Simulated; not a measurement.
# Mo2Ga2N2, PBEsol with spin-orbit coupling: a self-consistent calculation at fixed positions

Program: an electronic-structure code (development build), plane waves with its own PAW datasets. The cell is a known structure type with other elements put in, at an estimated volume. It was generated, and needn't be a real material.

## Input

Lengths are in Å, energies in eV and positions fractional. Keys for the starting density, mixing and convergence are left out.

```yaml
crystal:
  lattice:
    - [3.154166, 0.0, 0.0]
    - [0.0, 3.154166, 0.0]
    - [0.0, 0.0, 7.98523]
  atoms:
    - { symbol: Mo, position: [0.0, 0.5, 0.9], spin: 2, spin_axis: [0.0, 0.0, 1.0] }
    - { symbol: Mo, position: [0.5, 0.0, 0.1], spin: 2, spin_axis: [0.0, 0.0, 1.0] }
    - { symbol: Ga, position: [0.0, 0.5, 0.335] }
    - { symbol: Ga, position: [0.5, 0.0, 0.665] }
    - { symbol: "N", position: [0.0, 0.5, 0.617] }
    - { symbol: "N", position: [0.5, 0.0, 0.383] }
kpoints:
  mp_grid: { grid: [6, 6, 3], shift: [0.0, 0.0, 0.0] }
magnetization:
  noncollinear: true
  spin_orbit: true
scf:
  occupations: { method: fermi_dirac }
hamiltonian:
  pseudopotentials: { kind: paw_fr }
  xc: pbesol
basis:
  ecutwfc: 420
```

## Result

- Free energy: -18038.6237 eV per cell, -3006.4373 eV per atom (its zero depends on the PAW datasets)
- Energy extrapolated to zero smearing: -18038.5494 eV per cell
- Valence electrons: 64
- k-points at the start of the run: 20
- Spin: spinor wavefunctions, with every site's spin moment under 0.01 μB

Electrons near each atom are the smooth valence density's integral over a sphere (radii in Å: Mo 1.40, Ga 1.40, N 1.02). The spheres may overlap, only waves up to 11 Å⁻¹ are summed, and the values aren't ionic charges.

| Atom | Electrons |
|---|---|
| Mo 1 | 12.67 |
| Mo 2 | 12.67 |
| Ga 3 | 12.06 |
| Ga 4 | 12.06 |
| N 5 | 4.74 |
| N 6 | 4.74 |

Long-wave Fourier components of the smooth valence density, as its integral over the cell times exp(-iG·r), in electrons:

| h k l | d, Å | Re | Im |
|---|---|---|---|
| 0 0 1 | 7.985 | 1.22 | 0.00 |
| 0 0 2 | 3.993 | -2.89 | 0.00 |
| 0 1 1 | 2.934 | 0.00 | 2.16 |
| 0 1 -1 | 2.934 | 0.00 | -2.16 |
| 1 0 1 | 2.934 | 0.00 | -2.16 |
| 1 0 -1 | 2.934 | 0.00 | 2.16 |
| 0 0 3 | 2.662 | 16.3 | 0.00 |
| 0 1 2 | 2.475 | 0.00 | -20.1 |
| 0 1 -2 | 2.475 | 0.00 | 20.1 |
| 1 0 2 | 2.475 | 0.00 | 20.1 |
| 1 0 -2 | 2.475 | 0.00 | -20.1 |
| 1 1 0 | 2.230 | -30.3 | 0.00 |
| 1 -1 0 | 2.230 | -30.3 | 0.00 |
| 1 1 1 | 2.148 | 2.90 | 0.00 |

This state isn't known to be the ground state.
